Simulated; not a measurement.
# Na6I6, RPBE: a self-consistent calculation at fixed positions

Program: an electronic-structure code (development build), plane waves with its own PAW datasets. The cell is a slab in vacuum. It was generated, and needn't be a real material.

## Input

Lengths are in Å, energies in eV and positions fractional. Keys for the starting density, mixing and convergence are left out.

```yaml
crystal:
  lattice:
    - [9.031415, 0.0, 0.0]
    - [4.645389, 11.119482, 0.0]
    - [0.0, 0.0, 22.20368339]
  atoms:
    - { symbol: Na, position: [0.70655, 0.62661, 0.42426334] }
    - { symbol: Na, position: [0.144159, 0.372706, 0.54982161] }
    - { symbol: Na, position: [0.112218, 0.789823, 0.50829299] }
    - { symbol: Na, position: [0.741416, 0.210097, 0.4662948] }
    - { symbol: Na, position: [0.516327, 0.955195, 0.59208895] }
    - { symbol: Na, position: [0.335426, 0.048995, 0.38281937] }
    - { symbol: I, position: [0.028884, 0.992332, 0.40817007] }
    - { symbol: I, position: [0.864605, 0.897708, 0.61718063] }
    - { symbol: I, position: [0.427086, 0.155025, 0.49046545] }
    - { symbol: I, position: [0.474237, 0.734036, 0.53608558] }
    - { symbol: I, position: [0.838703, 0.316184, 0.57647827] }
    - { symbol: I, position: [0.062657, 0.573611, 0.4517506] }
kpoints:
  mp_grid: { grid: [2, 2, 1], shift: [0.0, 0.5, 0.0] }
magnetization:
  spin_polarized: false
scf:
  occupations: { method: fermi_dirac, width: 0.0335 }
  lower_state_search: "off"
hamiltonian:
  pseudopotentials: { kind: paw }
  xc: rpbe
efield:
  axis: 3
  dipole_correction: true
basis:
  ecutwfc: 420
```

## Result

- Free energy: -54079.3574 eV per cell, -4506.6131 eV per atom (its zero depends on the PAW datasets)
- Energy extrapolated to zero smearing: -54079.3574 eV per cell
- Valence electrons: 156
- k-points at the start of the run: 2
- Spin: not polarised

Electrons near each atom are the smooth valence density's integral over a sphere (radii in Å: Na 1.40, I 1.40). The spheres may overlap, only waves up to 11 Å⁻¹ are summed, and the values aren't ionic charges.

| Atom | Electrons |
|---|---|
| Na 1 | 8.12 |
| Na 2 | 8.14 |
| Na 3 | 8.17 |
| Na 4 | 8.15 |
| Na 5 | 8.17 |
| Na 6 | 8.14 |
| I 7 | 15.12 |
| I 8 | 15.11 |
| I 9 | 15.14 |
| I 10 | 15.11 |
| I 11 | 15.10 |
| I 12 | 15.13 |

Long-wave Fourier components of the smooth valence density, as its integral over the cell times exp(-iG·r), in electrons:

| h k l | d, Å | Re | Im |
|---|---|---|---|
| 0 0 1 | 22.204 | -139 | 4.13 |
| 0 1 0 | 11.120 | 24.5 | 5.60 |
| 0 0 2 | 11.102 | 94.9 | -5.59 |
| 0 1 1 | 9.942 | -19.3 | -4.00 |
| 0 1 -1 | 9.942 | -15.1 | -3.77 |
| 1 1 0 | 8.402 | -5.90 | -0.74 |
| 1 0 0 | 8.333 | 16.2 | 5.20 |
| 1 1 1 | 7.858 | 1.71 | -0.05 |
| 1 1 -1 | 7.858 | 10.2 | 2.00 |
| 0 1 2 | 7.856 | 1.49 | 0.51 |
| 0 1 -2 | 7.856 | -2.17 | -0.76 |
| 1 0 1 | 7.802 | -27.0 | -5.66 |
| 1 0 -1 | 7.802 | 3.48 | 1.16 |
| 0 0 3 | 7.401 | -42.2 | 3.70 |

This state isn't known to be the ground state.
